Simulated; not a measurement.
# Bi2Hg3Cl7BrS2, r2SCAN: a self-consistent calculation at fixed positions

Program: an electronic-structure code (development build), plane waves with its own PAW datasets. The cell is a crystal's, with a point defect. It was generated, and needn't be a real material.

## Input

Lengths are in Å, energies in eV and positions fractional. Keys for the starting density, mixing and convergence are left out.

```yaml
crystal:
  lattice:
    - [0.220555, 7.42735, 0.034388]
    - [6.641363, -3.520438, 0.086687]
    - [4.200882, 0.085484, -8.204252]
  atoms:
    - { symbol: Bi, position: [0.114925, 0.219753, 0.595647] }
    - { symbol: Bi, position: [0.905363, 0.735417, 0.477586] }
    - { symbol: Hg, position: [0.489586, 0.525543, 0.003304] }
    - { symbol: Hg, position: [0.013718, 0.488411, 0.011127] }
    - { symbol: Hg, position: [0.523682, 0.976049, 0.030256] }
    - { symbol: Cl, position: [0.779969, 0.058849, 0.44303] }
    - { symbol: Cl, position: [0.273295, 0.994741, 0.505434] }
    - { symbol: Cl, position: [0.482284, 0.352867, 0.728473] }
    - { symbol: Cl, position: [0.072229, 0.590108, 0.282562] }
    - { symbol: Cl, position: [0.547336, 0.613346, 0.313195] }
    - { symbol: Cl, position: [0.922932, 0.426766, 0.710212] }
    - { symbol: Br, position: [0.972373, 0.917935, 0.857844] }
    - { symbol: Cl, position: [0.047984, 0.09722, 0.156261] }
    - { symbol: S, position: [0.617618, 0.250982, 0.146624] }
    - { symbol: S, position: [0.388492, 0.75206, 0.888559] }
kpoints:
  mp_grid: { grid: [3, 3, 2], shift: [0.5, 0.5, 0.5] }
magnetization:
  spin_polarized: false
scf:
  occupations: { method: fermi_dirac }
  lower_state_search: "off"
hamiltonian:
  pseudopotentials: { kind: paw }
  xc: r2scan
basis:
  ecutwfc: 500
```

## Result

- Free energy: -78504.1649 eV per cell, -5233.6110 eV per atom (its zero depends on the PAW datasets)
- Energy extrapolated to zero smearing: -78504.1649 eV per cell
- Valence electrons: 158
- k-points at the start of the run: 9
- Spin: not polarised

Electrons near each atom are the smooth valence density's integral over a sphere (radii in Å: Bi 1.40, Hg 1.40, Cl 1.28, Br 1.40, S 1.32). The spheres may overlap, only waves up to 11 Å⁻¹ are summed, and the values aren't ionic charges.

| Atom | Electrons |
|---|---|
| Bi 1 | 12.60 |
| Bi 2 | 12.47 |
| Hg 3 | 18.78 |
| Hg 4 | 18.45 |
| Hg 5 | 18.48 |
| Cl 6 | 6.15 |
| Cl 7 | 6.18 |
| Cl 8 | 6.17 |
| Cl 9 | 6.17 |
| Cl 10 | 6.16 |
| Cl 11 | 6.25 |
| Br 12 | 6.23 |
| Cl 13 | 6.19 |
| S 14 | 5.15 |
| S 15 | 5.66 |

Long-wave Fourier components of the smooth valence density, as its integral over the cell times exp(-iG·r), in electrons:

| h k l | d, Å | Re | Im |
|---|---|---|---|
| 0 0 1 | 8.268 | 27.1 | -2.68 |
| 1 0 0 | 6.487 | 5.20 | -0.76 |
| 0 1 1 | 6.417 | -9.10 | 1.77 |
| 1 -1 0 | 6.172 | -1.19 | 5.94 |
| 0 1 0 | 6.050 | -13.3 | 1.35 |
| 1 0 1 | 5.791 | -24.5 | 3.42 |
| 1 -1 -1 | 5.609 | -27.1 | 8.59 |
| 1 0 -1 | 4.614 | -35.9 | -5.51 |
| 1 -1 1 | 4.473 | -21.9 | 21.8 |
| 0 1 2 | 4.450 | -26.0 | 8.37 |
| 0 0 2 | 4.134 | 46.2 | -10.5 |
| 0 1 -1 | 4.096 | -25.5 | 4.59 |
| 1 1 1 | 3.943 | 6.55 | -0.58 |
| 1 0 2 | 3.918 | -12.5 | -2.11 |

This state isn't known to be the ground state.
